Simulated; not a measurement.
# F2Sr2Cu2S2, r2SCAN: a self-consistent calculation at fixed positions

Program: an electronic-structure code (development build), plane waves with its own PAW datasets. The cell is a known structure type with other elements put in, at an estimated volume. It was generated, and needn't be a real material.

## Input

Lengths are in Å, energies in eV and positions fractional. Keys for the starting density, mixing and convergence are left out.

```yaml
crystal:
  lattice:
    - [3.950271, 0.0, 0.0]
    - [0.0, 3.950271, 0.0]
    - [0.0, 0.0, 8.644781]
  atoms:
    - { symbol: F, position: [0.25, 0.75, 0.5] }
    - { symbol: F, position: [0.75, 0.25, 0.5] }
    - { symbol: Sr, position: [0.25, 0.25, 0.1708] }
    - { symbol: Sr, position: [0.75, 0.75, 0.8292] }
    - { symbol: Cu, position: [0.25, 0.75, 0.0] }
    - { symbol: Cu, position: [0.75, 0.25, 0.0] }
    - { symbol: S, position: [0.25, 0.25, 0.6646] }
    - { symbol: S, position: [0.75, 0.75, 0.3354] }
kpoints:
  mp_grid: { grid: [5, 5, 2], shift: [0.5, 0.5, 0.0] }
magnetization:
  spin_polarized: false
scf:
  occupations: { method: fermi_dirac }
  lower_state_search: "off"
hamiltonian:
  pseudopotentials: { kind: paw }
  xc: r2scan
basis:
  ecutwfc: 500
```

## Result

- Free energy: -23795.0713 eV per cell, -2974.3839 eV per atom (its zero depends on the PAW datasets)
- Energy extrapolated to zero smearing: -23794.9116 eV per cell
- Valence electrons: 84
- k-points at the start of the run: 12
- Spin: not polarised

Electrons near each atom are the smooth valence density's integral over a sphere (radii in Å: F 0.96, Sr 1.40, Cu 1.40, S 1.32). The spheres may overlap, only waves up to 11 Å⁻¹ are summed, and the values aren't ionic charges.

| Atom | Electrons |
|---|---|
| F 1 | 6.58 |
| F 2 | 6.58 |
| Sr 3 | 8.42 |
| Sr 4 | 8.42 |
| Cu 5 | 18.79 |
| Cu 6 | 18.79 |
| S 7 | 4.95 |
| S 8 | 4.95 |

Long-wave Fourier components of the smooth valence density, as its integral over the cell times exp(-iG·r), in electrons:

| h k l | d, Å | Re | Im |
|---|---|---|---|
| 0 0 1 | 8.645 | 25.8 | 0.00 |
| 0 0 2 | 4.322 | 34.6 | 0.00 |
| 0 1 1 | 3.593 | -4.04 | 0.00 |
| 0 1 -1 | 3.593 | 4.04 | 0.00 |
| 1 0 1 | 3.593 | -4.04 | 0.00 |
| 1 0 -1 | 3.593 | 4.04 | 0.00 |
| 0 1 2 | 2.916 | -11.6 | 0.00 |
| 0 1 -2 | 2.916 | 11.6 | 0.00 |
| 1 0 2 | 2.916 | -11.6 | 0.00 |
| 1 0 -2 | 2.916 | 11.6 | 0.00 |
| 0 0 3 | 2.882 | 14.0 | 0.00 |
| 1 1 0 | 2.793 | 25.9 | 0.00 |
| 1 -1 0 | 2.793 | -25.9 | 0.00 |
| 1 1 1 | 2.658 | 15.4 | 0.00 |

This state isn't known to be the ground state.
